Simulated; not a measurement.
# PbHgW6, PBE0: a self-consistent calculation at fixed positions

Program: an electronic-structure code (development build), plane waves with its own PAW datasets. The cell is a known structure type with other elements put in, at an estimated volume. It was generated, and needn't be a real material.

## Input

Lengths are in Å, energies in eV and positions fractional. Keys for the starting density, mixing and convergence are left out.

```yaml
crystal:
  lattice:
    - [2.96090694, 5.12843832, 0.0]
    - [-2.96090694, 5.12843832, 0.0]
    - [0.0, -3.41895553, 5.30425106]
  atoms:
    - { symbol: Pb, position: [0.5, 0.5, 0.5] }
    - { symbol: Hg, position: [0.0, 0.0, 0.0] }
    - { symbol: W, position: [0.239, 0.619, 0.76] }
    - { symbol: W, position: [0.902, 0.239, 0.76] }
    - { symbol: W, position: [0.619, 0.902, 0.76] }
    - { symbol: W, position: [0.761, 0.381, 0.24] }
    - { symbol: W, position: [0.098, 0.761, 0.24] }
    - { symbol: W, position: [0.381, 0.098, 0.24] }
kpoints:
  mp_grid: { grid: [2, 2, 2], shift: [0, 0, 0] }
magnetization:
  spin_polarized: false
scf:
  occupations: { method: fermi_dirac }
hamiltonian:
  pseudopotentials: { kind: paw }
  xc: pbe0
basis:
  ecutwfc: 420
```

## Result

The hybrid ran on the mesh above. Its free energy and density were then corrected to a 4×4×4 mesh, by adding the change that a PBE run showed between the two meshes.

- Free energy: -87984.1511 eV per cell, -10998.0189 eV per atom (its zero depends on the PAW datasets)
- Valence electrons: 118
- k-points at the start of the run: 4
- Spin: not polarised

Electrons near each atom are the smooth valence density's integral over a sphere (radii in Å: Pb 1.40, Hg 1.40, W 1.40). The spheres may overlap, only waves up to 11 Å⁻¹ are summed, and the values aren't ionic charges.

| Atom | Electrons |
|---|---|
| Pb 1 | 13.54 |
| Hg 2 | 20.99 |
| W 3 | 12.52 |
| W 4 | 12.52 |
| W 5 | 12.52 |
| W 6 | 12.52 |
| W 7 | 12.52 |
| W 8 | 12.52 |

Long-wave Fourier components of the smooth valence density, as its integral over the cell times exp(-iG·r), in electrons:

| h k l | d, Å | Re | Im |
|---|---|---|---|
| 0 0 1 | 5.304 | 9.97 | 0.00 |
| 0 1 0 | 4.881 | 8.95 | 0.00 |
| 1 0 0 | 4.881 | 8.95 | 0.00 |
| 1 1 -1 | 4.881 | 8.95 | 0.00 |
| 0 1 -1 | 4.311 | 31.0 | 0.00 |
| 1 0 -1 | 4.311 | 31.0 | 0.00 |
| 1 1 0 | 4.311 | 31.0 | 0.00 |
| 0 1 1 | 3.143 | 16.7 | 0.00 |
| 1 0 1 | 3.143 | 16.7 | 0.00 |
| 1 1 -2 | 3.143 | 16.7 | 0.00 |
| 1 2 -1 | 2.961 | -1.05 | 0.00 |
| 1 -1 0 | 2.961 | -1.05 | 0.00 |
| 2 1 -1 | 2.961 | -1.05 | 0.00 |
| 0 1 -2 | 2.704 | 3.11 | 0.00 |

This state isn't known to be the ground state.
